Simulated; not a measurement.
# Cu2As4S8, PBE: a self-consistent calculation at fixed positions

Program: an electronic-structure code (development build), plane waves with its own PAW datasets. The cell is a known structure type with other elements put in, then strained and with its atoms displaced. It was generated, and needn't be a real material.

## Input

Lengths are in Å, energies in eV and positions fractional. Keys for the starting density, mixing and convergence are left out.

```yaml
crystal:
  lattice:
    - [-0.075963, 5.275205, 5.093484]
    - [5.227741, 0.007324, 5.010197]
    - [5.246218, 5.210395, -0.011153]
  atoms:
    - { symbol: Cu, position: [0.995537, 0.97633, 0.992271] }
    - { symbol: Cu, position: [0.238721, 0.258274, 0.232302] }
    - { symbol: As, position: [0.62198, 0.610925, 0.624024] }
    - { symbol: As, position: [0.104249, 0.618619, 0.622885] }
    - { symbol: As, position: [0.630202, 0.636003, 0.098824] }
    - { symbol: As, position: [0.652712, 0.145392, 0.618161] }
    - { symbol: S, position: [0.426572, 0.352046, 0.380722] }
    - { symbol: S, position: [0.434788, 0.885747, 0.848521] }
    - { symbol: S, position: [0.346457, 0.366748, 0.848936] }
    - { symbol: S, position: [0.88347, 0.344009, 0.923581] }
    - { symbol: S, position: [0.864138, 0.411889, 0.379495] }
    - { symbol: S, position: [0.902933, 0.828944, 0.862733] }
    - { symbol: S, position: [0.401296, 0.814965, 0.424055] }
    - { symbol: S, position: [0.873588, 0.829922, 0.428196] }
kpoints:
  mp_grid: { grid: [3, 3, 3], shift: [0.0, 0.0, 0.0] }
magnetization:
  spin_polarized: false
scf:
  occupations: { method: fermi_dirac }
  lower_state_search: "off"
hamiltonian:
  pseudopotentials: { kind: paw }
  xc: pbe
basis:
  ecutwfc: 420
```

## Result

- Free energy: -39890.0606 eV per cell, -2849.2900 eV per atom (its zero depends on the PAW datasets)
- Energy extrapolated to zero smearing: -39889.9329 eV per cell
- Valence electrons: 146
- k-points at the start of the run: 14
- Spin: not polarised

Electrons near each atom are the smooth valence density's integral over a sphere (radii in Å: Cu 1.40, As 1.40, S 1.32). The spheres may overlap, only waves up to 11 Å⁻¹ are summed, and the values aren't ionic charges.

| Atom | Electrons |
|---|---|
| Cu 1 | 18.47 |
| Cu 2 | 18.33 |
| As 3 | 14.12 |
| As 4 | 14.11 |
| As 5 | 13.98 |
| As 6 | 13.97 |
| S 7 | 5.26 |
| S 8 | 5.33 |
| S 9 | 5.34 |
| S 10 | 5.30 |
| S 11 | 5.40 |
| S 12 | 5.45 |
| S 13 | 5.37 |
| S 14 | 5.42 |

Long-wave Fourier components of the smooth valence density, as its integral over the cell times exp(-iG·r), in electrons:

| h k l | d, Å | Re | Im |
|---|---|---|---|
| 1 0 0 | 6.077 | 1.79 | 6.81 |
| 0 0 1 | 5.977 | -0.96 | 5.99 |
| 1 1 1 | 5.960 | -7.72 | 0.75 |
| 0 1 0 | 5.946 | -6.76 | 3.97 |
| 0 1 1 | 5.274 | 0.59 | 1.95 |
| 1 0 1 | 5.239 | 0.48 | -2.41 |
| 1 1 0 | 5.056 | -1.69 | 2.24 |
| 1 -1 0 | 3.737 | 31.4 | -1.76 |
| 1 1 2 | 3.697 | 30.5 | -0.68 |
| 1 0 -1 | 3.683 | 31.7 | -2.58 |
| 2 1 1 | 3.664 | 30.6 | 2.22 |
| 1 2 1 | 3.617 | 30.4 | 8.59 |
| 0 1 -1 | 3.613 | 32.9 | -0.89 |
| 1 -1 -1 | 3.196 | 30.1 | 27.0 |

This state isn't known to be the ground state.
